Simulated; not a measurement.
# BrI2N2Li5, r2SCAN: a self-consistent calculation at fixed positions

Program: an electronic-structure code (development build), plane waves with its own PAW datasets. The cell is a crystal's, with a point defect. It was generated, and needn't be a real material.

## Input

Lengths are in Å, energies in eV and positions fractional. Keys for the starting density, mixing and convergence are left out.

```yaml
crystal:
  lattice:
    - [-0.003173, 4.589316, 4.581882]
    - [4.578293, -0.00224, 4.580949]
    - [4.579836, 4.589927, -0.003783]
  atoms:
    - { symbol: Br, position: [0.011599, 0.97812, 0.001017] }
    - { symbol: I, position: [0.770748, 0.728115, 0.733945] }
    - { symbol: I, position: [0.282361, 0.25712, 0.220615] }
    - { symbol: "N", position: [0.520726, 0.49602, 0.489714] }
    - { symbol: Li, position: [0.66412, 0.316613, 0.700533] }
    - { symbol: Li, position: [0.696445, 0.334041, 0.290912] }
    - { symbol: Li, position: [0.316204, 0.672199, 0.302569] }
    - { symbol: Li, position: [0.307825, 0.67426, 0.722701] }
    - { symbol: Li, position: [0.694344, 0.706228, 0.299928] }
    - { symbol: "N", position: [0.322258, 0.315204, 0.685793] }
kpoints:
  mp_grid: { grid: [4, 4, 4], shift: [0.5, 0.0, 0.5] }
magnetization:
  spin_polarized: false
scf:
  occupations: { method: cold, width: 0.0702 }
  lower_state_search: "off"
hamiltonian:
  pseudopotentials: { kind: paw }
  xc: r2scan
basis:
  ecutwfc: 500
```

## Result

- Free energy: -19648.2204 eV per cell, -1964.8220 eV per atom (its zero depends on the PAW datasets)
- Energy extrapolated to zero smearing: -19648.2229 eV per cell
- Valence electrons: 66
- k-points at the start of the run: 32
- Spin: not polarised

Electrons near each atom are the smooth valence density's integral over a sphere (radii in Å: Br 1.40, I 1.40, N 1.02, Li 1.40). The spheres may overlap, only waves up to 11 Å⁻¹ are summed, and the values aren't ionic charges.

| Atom | Electrons |
|---|---|
| Br 1 | 6.13 |
| I 2 | 15.09 |
| I 3 | 15.10 |
| N 4 | 5.02 |
| Li 5 | 3.66 |
| Li 6 | 3.53 |
| Li 7 | 3.14 |
| Li 8 | 2.99 |
| Li 9 | 3.19 |
| N 10 | 4.34 |

Long-wave Fourier components of the smooth valence density, as its integral over the cell times exp(-iG·r), in electrons:

| h k l | d, Å | Re | Im |
|---|---|---|---|
| 0 0 1 | 5.296 | -3.01 | 1.76 |
| 1 0 0 | 5.295 | -6.80 | -1.51 |
| 0 1 0 | 5.294 | -8.61 | -1.31 |
| 1 1 1 | 5.291 | -2.76 | -1.17 |
| 1 0 1 | 4.591 | -9.53 | -0.60 |
| 1 1 0 | 4.583 | -12.7 | 5.15 |
| 0 1 1 | 4.581 | -9.27 | -3.72 |
| 0 1 -1 | 3.244 | 25.4 | -0.39 |
| 1 -1 0 | 3.243 | 28.7 | -5.99 |
| 2 1 1 | 3.243 | 25.9 | -3.03 |
| 1 1 2 | 3.242 | 27.6 | 3.78 |
| 1 0 -1 | 3.242 | 24.3 | -5.96 |
| 1 2 1 | 3.238 | 25.7 | 4.30 |
| 1 -1 1 | 2.768 | 0.70 | 0.80 |

This state isn't known to be the ground state.
